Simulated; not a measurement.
# Ba3In2Br2O5, a composed functional: a self-consistent calculation at fixed positions

Program: an electronic-structure code (development build), plane waves with its own PAW datasets. The cell matches entry 2002540 of the Crystallography Open Database, at 0.994 times its volume per atom.

## Input

Lengths are in Å, energies in eV and positions fractional. Keys for the starting density, mixing and convergence are left out.

```yaml
crystal:
  lattice:
    - [0.0, 4.246631, 0.0]
    - [4.246631, 0.0, 0.0]
    - [2.123315, 2.123315, -12.903386]
  atoms:
    - { symbol: Ba, position: [0.5, 0.5, 0.0] }
    - { symbol: Ba, position: [0.3448, 0.3448, 0.3104] }
    - { symbol: Ba, position: [0.6552, 0.6552, 0.6896] }
    - { symbol: In, position: [0.0794, 0.0794, 0.8412] }
    - { symbol: In, position: [0.9206, 0.9206, 0.1588] }
    - { symbol: Br, position: [0.2048, 0.2048, 0.5904] }
    - { symbol: Br, position: [0.7952, 0.7952, 0.4096] }
    - { symbol: O, position: [0.5896, 0.0896, 0.8208] }
    - { symbol: O, position: [0.0896, 0.5896, 0.8208] }
    - { symbol: O, position: [0.4104, 0.9104, 0.1792] }
    - { symbol: O, position: [0.9104, 0.4104, 0.1792] }
    - { symbol: O, position: [0.0, 0.0, 0.0] }
kpoints:
  mp_grid: { grid: [4, 4, 2], shift: [0.0, 0.0, 0.5] }
magnetization:
  spin_polarized: false
scf:
  occupations: { method: fermi_dirac }
  lower_state_search: "off"
hamiltonian:
  pseudopotentials: { kind: paw }
  xc: { exchange: r2scan, correlation: pbe }
basis:
  ecutwfc: 500
```

## Result

- Free energy: -37559.2261 eV per cell, -3129.9355 eV per atom (its zero depends on the PAW datasets)
- Energy extrapolated to zero smearing: -37559.2261 eV per cell
- Valence electrons: 100
- k-points at the start of the run: 10
- Spin: not polarised

Electrons near each atom are the smooth valence density's integral over a sphere (radii in Å: Ba 1.40, In 1.40, Br 1.40, O 0.95). The spheres may overlap, only waves up to 11 Å⁻¹ are summed, and the values aren't ionic charges.

| Atom | Electrons |
|---|---|
| Ba 1 | 7.31 |
| Ba 2 | 7.40 |
| Ba 3 | 7.40 |
| In 4 | 11.68 |
| In 5 | 11.68 |
| Br 6 | 6.19 |
| Br 7 | 6.19 |
| O 8 | 5.71 |
| O 9 | 5.71 |
| O 10 | 5.71 |
| O 11 | 5.71 |
| O 12 | 5.75 |

Long-wave Fourier components of the smooth valence density, as its integral over the cell times exp(-iG·r), in electrons:

| h k l | d, Å | Re | Im |
|---|---|---|---|
| 0 0 1 | 12.903 | 20.9 | 0.00 |
| 0 0 2 | 6.452 | -16.5 | 0.00 |
| 0 0 3 | 4.301 | -17.4 | 0.00 |
| 0 1 1 | 4.190 | 12.8 | 0.00 |
| 1 0 1 | 4.190 | 12.8 | 0.00 |
| 0 1 0 | 4.190 | 12.8 | 0.00 |
| 1 0 0 | 4.190 | 12.8 | 0.00 |
| 0 1 2 | 3.808 | 5.06 | 0.00 |
| 1 0 2 | 3.808 | 5.06 | 0.00 |
| 1 0 -1 | 3.808 | 5.06 | 0.00 |
| 0 1 -1 | 3.808 | 5.06 | 0.00 |
| 0 1 3 | 3.279 | -6.48 | 0.00 |
| 0 1 -2 | 3.279 | -6.48 | 0.00 |
| 1 0 3 | 3.279 | -6.48 | 0.00 |

This state isn't known to be the ground state.
